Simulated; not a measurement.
# Mo2Al2B2, PBE: a self-consistent calculation at fixed positions

Program: an electronic-structure code (development build), plane waves with its own PAW datasets. The cell matches entry 1528606 of the Crystallography Open Database, at 0.978 times its volume per atom.

## Input

Lengths are in Å, energies in eV and positions fractional. Keys for the starting density, mixing and convergence are left out.

```yaml
crystal:
  lattice:
    - [3.188577, 0.0, 0.0]
    - [1.594288, -6.941508, 0.0]
    - [0.0, 0.0, -3.079379]
  atoms:
    - { symbol: Mo, position: [0.0891, 0.8218, 0.75] }
    - { symbol: Mo, position: [0.9109, 0.1782, 0.25] }
    - { symbol: Al, position: [0.304, 0.392, 0.75] }
    - { symbol: Al, position: [0.696, 0.608, 0.25] }
    - { symbol: B, position: [0.465, 0.07, 0.75] }
    - { symbol: B, position: [0.535, 0.93, 0.25] }
kpoints:
  mp_grid: { grid: [6, 3, 6], shift: [0.0, 0.5, 0.0] }
magnetization:
  spin_polarized: false
scf:
  occupations: { method: fermi_dirac }
  lower_state_search: "off"
hamiltonian:
  pseudopotentials: { kind: paw }
  xc: pbe
basis:
  ecutwfc: 420
```

## Result

- Free energy: -11301.5227 eV per cell, -1883.5871 eV per atom (its zero depends on the PAW datasets)
- Energy extrapolated to zero smearing: -11301.5032 eV per cell
- Valence electrons: 40
- k-points at the start of the run: 40
- Spin: not polarised

Electrons near each atom are the smooth valence density's integral over a sphere (radii in Å: Mo 1.40, Al 1.40, B 1.15). The spheres may overlap, only waves up to 11 Å⁻¹ are summed, and the values aren't ionic charges.

| Atom | Electrons |
|---|---|
| Mo 1 | 13.07 |
| Mo 2 | 13.07 |
| Al 3 | 2.60 |
| Al 4 | 2.60 |
| B 5 | 3.34 |
| B 6 | 3.34 |

Long-wave Fourier components of the smooth valence density, as its integral over the cell times exp(-iG·r), in electrons:

| h k l | d, Å | Re | Im |
|---|---|---|---|
| 0 1 0 | 6.941 | 12.0 | 0.00 |
| 0 2 0 | 3.471 | -8.54 | 0.00 |
| 1 0 0 | 3.108 | 10.4 | 0.00 |
| 1 1 0 | 3.108 | 10.4 | 0.00 |
| 0 1 1 | 2.815 | -11.4 | 0.00 |
| 0 1 -1 | 2.815 | 11.4 | 0.00 |
| 1 2 0 | 2.626 | -2.78 | 0.00 |
| 1 -1 0 | 2.626 | -2.78 | 0.00 |
| 0 3 0 | 2.314 | -10.3 | 0.00 |
| 0 2 1 | 2.303 | -7.35 | 0.00 |
| 0 2 -1 | 2.303 | 7.35 | 0.00 |
| 1 0 1 | 2.187 | 5.62 | 0.00 |
| 1 0 -1 | 2.187 | -5.62 | 0.00 |
| 1 1 1 | 2.187 | -5.62 | 0.00 |

This state isn't known to be the ground state.
